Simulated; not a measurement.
# ReNiF6Ba2, PBE: a self-consistent calculation at fixed positions

Program: an electronic-structure code (development build), plane waves with its own PAW datasets. The cell is a known structure type with other elements put in, at an estimated volume. It was generated, and needn't be a real material.

## Input

Lengths are in Å, energies in eV and positions fractional. Keys for the starting density, mixing and convergence are left out.

```yaml
crystal:
  lattice:
    - [0.0, 5.935297, 0.0]
    - [5.935297, 0.0, 0.0]
    - [2.967649, 2.967649, -4.237457]
  atoms:
    - { symbol: Re, position: [0.5, 0.5, 0.0] }
    - { symbol: Ni, position: [0.0, 0.0, 0.0] }
    - { symbol: F, position: [0.2277, 0.2861, 0.0] }
    - { symbol: F, position: [0.2861, 0.7723, 0.0] }
    - { symbol: F, position: [0.7723, 0.7139, 0.0] }
    - { symbol: F, position: [0.7139, 0.2277, 0.0] }
    - { symbol: F, position: [0.2571, 0.2571, 0.4858] }
    - { symbol: F, position: [0.7429, 0.7429, 0.5142] }
    - { symbol: Ba, position: [0.75, 0.25, 0.5] }
    - { symbol: Ba, position: [0.25, 0.75, 0.5] }
kpoints:
  mp_grid: { grid: [4, 4, 4], shift: [0.0, 0.0, 0.0] }
magnetization:
  spin_polarized: false
scf:
  occupations: { method: fermi_dirac }
  lower_state_search: "off"
hamiltonian:
  pseudopotentials: { kind: paw }
  xc: pbe
basis:
  ecutwfc: 420
```

## Result

- Free energy: -33458.4832 eV per cell, -3345.8483 eV per atom (its zero depends on the PAW datasets)
- Energy extrapolated to zero smearing: -33458.3156 eV per cell
- Valence electrons: 95
- k-points at the start of the run: 14
- Spin: not polarised

Electrons near each atom are the smooth valence density's integral over a sphere (radii in Å: Re 1.40, Ni 1.38, F 0.96, Ba 1.40). The spheres may overlap, only waves up to 11 Å⁻¹ are summed, and the values aren't ionic charges.

| Atom | Electrons |
|---|---|
| Re 1 | 14.15 |
| Ni 2 | 17.46 |
| F 3 | 6.74 |
| F 4 | 6.74 |
| F 5 | 6.74 |
| F 6 | 6.74 |
| F 7 | 6.73 |
| F 8 | 6.73 |
| Ba 9 | 7.35 |
| Ba 10 | 7.35 |

Long-wave Fourier components of the smooth valence density, as its integral over the cell times exp(-iG·r), in electrons:

| h k l | d, Å | Re | Im |
|---|---|---|---|
| 0 1 0 | 4.862 | 2.63 | 0.00 |
| 0 1 1 | 4.862 | 2.63 | 0.00 |
| 1 0 0 | 4.862 | 2.63 | 0.00 |
| 1 0 1 | 4.862 | 2.63 | 0.00 |
| 0 0 1 | 4.237 | 27.9 | 0.00 |
| 1 1 1 | 4.197 | 27.1 | 0.00 |
| 1 -1 0 | 4.197 | 27.1 | 0.00 |
| 1 1 0 | 2.982 | 17.2 | 0.00 |
| 1 1 2 | 2.982 | 17.2 | 0.00 |
| 1 -1 1 | 2.982 | 17.2 | 0.00 |
| 1 -1 -1 | 2.982 | 17.2 | 0.00 |
| 0 2 1 | 2.968 | 19.3 | 0.00 |
| 2 0 1 | 2.968 | 19.3 | 0.00 |
| 0 1 -1 | 2.551 | 6.22 | 0.00 |

This state isn't known to be the ground state.
